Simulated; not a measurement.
# Ag2F8Au2, PBE: a self-consistent calculation at fixed positions

Program: an electronic-structure code (development build), plane waves with its own PAW datasets. The cell is strained, with displaced atoms. It was generated, and needn't be a real material.

## Input

Lengths are in Å, energies in eV and positions fractional. Keys for the starting density, mixing and convergence are left out.

```yaml
crystal:
  lattice:
    - [0.058215, 5.779281, 0.021209]
    - [5.810877, 0.058215, -0.014034]
    - [2.947653, 2.898941, -5.332598]
  atoms:
    - { symbol: Ag, position: [0.216716, 0.2161, 0.53089] }
    - { symbol: Ag, position: [0.729421, 0.741203, 0.532221] }
    - { symbol: F, position: [0.495378, 0.014916, 0.232135] }
    - { symbol: F, position: [0.002906, 0.257047, 0.235226] }
    - { symbol: F, position: [0.215577, 0.70742, 0.247896] }
    - { symbol: F, position: [0.727932, 0.597204, 0.202513] }
    - { symbol: F, position: [0.948358, 0.751476, 0.79178] }
    - { symbol: F, position: [0.456961, 0.953956, 0.759238] }
    - { symbol: F, position: [0.283422, 0.456372, 0.819446] }
    - { symbol: F, position: [0.749112, 0.268368, 0.78848] }
    - { symbol: Au, position: [0.515222, 0.022477, 0.975346] }
    - { symbol: Au, position: [0.033535, 0.52155, 0.98678] }
kpoints:
  mp_grid: { grid: [4, 4, 4], shift: [0.0, 0.0, 0.0] }
magnetization:
  spin_polarized: false
scf:
  occupations: { method: fermi_dirac }
  lower_state_search: "off"
hamiltonian:
  pseudopotentials: { kind: paw }
  xc: pbe
basis:
  ecutwfc: 420
```

## Result

- Free energy: -47924.6220 eV per cell, -3993.7185 eV per atom (its zero depends on the PAW datasets)
- Energy extrapolated to zero smearing: -47924.6220 eV per cell
- Valence electrons: 132
- k-points at the start of the run: 36
- Spin: not polarised

Electrons near each atom are the smooth valence density's integral over a sphere (radii in Å: Ag 1.40, F 0.96, Au 1.40). The spheres may overlap, only waves up to 11 Å⁻¹ are summed, and the values aren't ionic charges.

| Atom | Electrons |
|---|---|
| Ag 1 | 17.70 |
| Ag 2 | 17.73 |
| F 3 | 6.97 |
| F 4 | 7.04 |
| F 5 | 6.68 |
| F 6 | 6.72 |
| F 7 | 7.02 |
| F 8 | 6.80 |
| F 9 | 7.21 |
| F 10 | 7.18 |
| Au 11 | 20.31 |
| Au 12 | 21.23 |

Long-wave Fourier components of the smooth valence density, as the integral over the cell of the density times exp(-iG·r), in electrons:

| h k l | d, Å | Re | Im |
|---|---|---|---|
| 0 0 1 | 5.336 | 8.95 | 9.31 |
| 0 1 1 | 5.114 | -3.47 | 1.87 |
| 1 0 0 | 5.097 | 0.03 | -1.30 |
| 0 1 0 | 5.092 | 0.90 | 3.43 |
| 1 0 1 | 5.066 | -2.53 | -3.90 |
| 1 1 1 | 4.139 | -14.6 | 11.8 |
| 1 -1 0 | 4.056 | -13.8 | 1.60 |
| 1 1 0 | 3.273 | -53.9 | -1.21 |
| 1 1 2 | 3.268 | -56.5 | 9.33 |
| 1 -1 -1 | 3.243 | -52.3 | -3.91 |
| 1 -1 1 | 3.216 | -47.5 | 2.40 |
| 0 1 2 | 3.041 | 2.34 | -3.83 |
| 1 0 -1 | 3.039 | 0.33 | 1.88 |
| 0 1 -1 | 3.027 | -6.94 | -1.96 |

This state isn't known to be the ground state.
